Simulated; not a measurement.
# Ir4Er4Si4, r2SCAN: a self-consistent calculation at fixed positions

Program: an electronic-structure code (development build), plane waves with its own PAW datasets. The cell is a known structure type with other elements put in, then strained and with its atoms displaced. It was generated, and needn't be a real material.

## Input

Lengths are in Å, energies in eV and positions fractional. Keys for the starting density, mixing and convergence are left out.

```yaml
crystal:
  lattice:
    - [6.835639, 0.086197, -0.001834]
    - [0.053019, 4.15694, 0.005867]
    - [-0.002001, 0.010408, 7.444603]
  atoms:
    - { symbol: Ir, position: [0.166278, 0.249331, 0.054841] }
    - { symbol: Ir, position: [0.358679, 0.733188, 0.564486] }
    - { symbol: Ir, position: [0.663761, 0.261905, 0.435568] }
    - { symbol: Ir, position: [0.861061, 0.742004, 0.929409] }
    - { symbol: Er, position: [0.00722, 0.228223, 0.676439] }
    - { symbol: Er, position: [0.497499, 0.762206, 0.177689] }
    - { symbol: Er, position: [0.501779, 0.261152, 0.810534] }
    - { symbol: Er, position: [0.996423, 0.766333, 0.308249] }
    - { symbol: Si, position: [0.269391, 0.245997, 0.370417] }
    - { symbol: Si, position: [0.238881, 0.745016, 0.866564] }
    - { symbol: Si, position: [0.774297, 0.269769, 0.125479] }
    - { symbol: Si, position: [0.742321, 0.757778, 0.633109] }
kpoints:
  mp_grid: { grid: [3, 4, 3], shift: [0.0, 0.0, 0.0] }
magnetization:
  spin_polarized: false
scf:
  occupations: { method: fermi_dirac }
  lower_state_search: standard
hamiltonian:
  pseudopotentials: { kind: paw }
  xc: r2scan
basis:
  ecutwfc: 500
```

## Result

- Free energy: -98748.6451 eV per cell, -8229.0538 eV per atom (its zero depends on the PAW datasets)
- Energy extrapolated to zero smearing: -98747.9000 eV per cell
- Valence electrons: 172
- k-points at the start of the run: 19
- Spin: not polarised

Electrons near each atom are the smooth valence density's integral over a sphere (radii in Å: Ir 1.40, Er 1.40, Si 1.40). The spheres may overlap, only waves up to 11 Å⁻¹ are summed, and the values aren't ionic charges.

| Atom | Electrons |
|---|---|
| Ir 1 | 16.10 |
| Ir 2 | 16.10 |
| Ir 3 | 16.07 |
| Ir 4 | 16.12 |
| Er 5 | 20.15 |
| Er 6 | 20.10 |
| Er 7 | 20.16 |
| Er 8 | 20.12 |
| Si 9 | 3.60 |
| Si 10 | 3.75 |
| Si 11 | 3.62 |
| Si 12 | 3.72 |

Long-wave Fourier components of the smooth valence density, as its integral over the cell times exp(-iG·r), in electrons:

| h k l | d, Å | Re | Im |
|---|---|---|---|
| 0 0 1 | 7.445 | 0.27 | 1.42 |
| 1 0 0 | 6.834 | 0.11 | -0.83 |
| 1 0 -1 | 5.036 | -0.77 | -2.01 |
| 1 0 1 | 5.033 | 1.14 | -2.91 |
| 0 1 0 | 4.156 | 1.17 | -0.01 |
| 0 0 2 | 3.722 | -11.5 | -2.11 |
| 0 1 1 | 3.633 | 35.6 | 0.00 |
| 0 1 -1 | 3.624 | -36.1 | 4.05 |
| 1 1 0 | 3.592 | 3.87 | -0.12 |
| 1 -1 0 | 3.512 | 5.25 | -0.86 |
| 2 0 0 | 3.417 | 41.6 | 2.31 |
| 1 0 -2 | 3.270 | 20.9 | -3.34 |
| 1 0 2 | 3.268 | -21.0 | 1.07 |
| 1 1 1 | 3.237 | -31.7 | 3.12 |

This state isn't known to be the ground state.
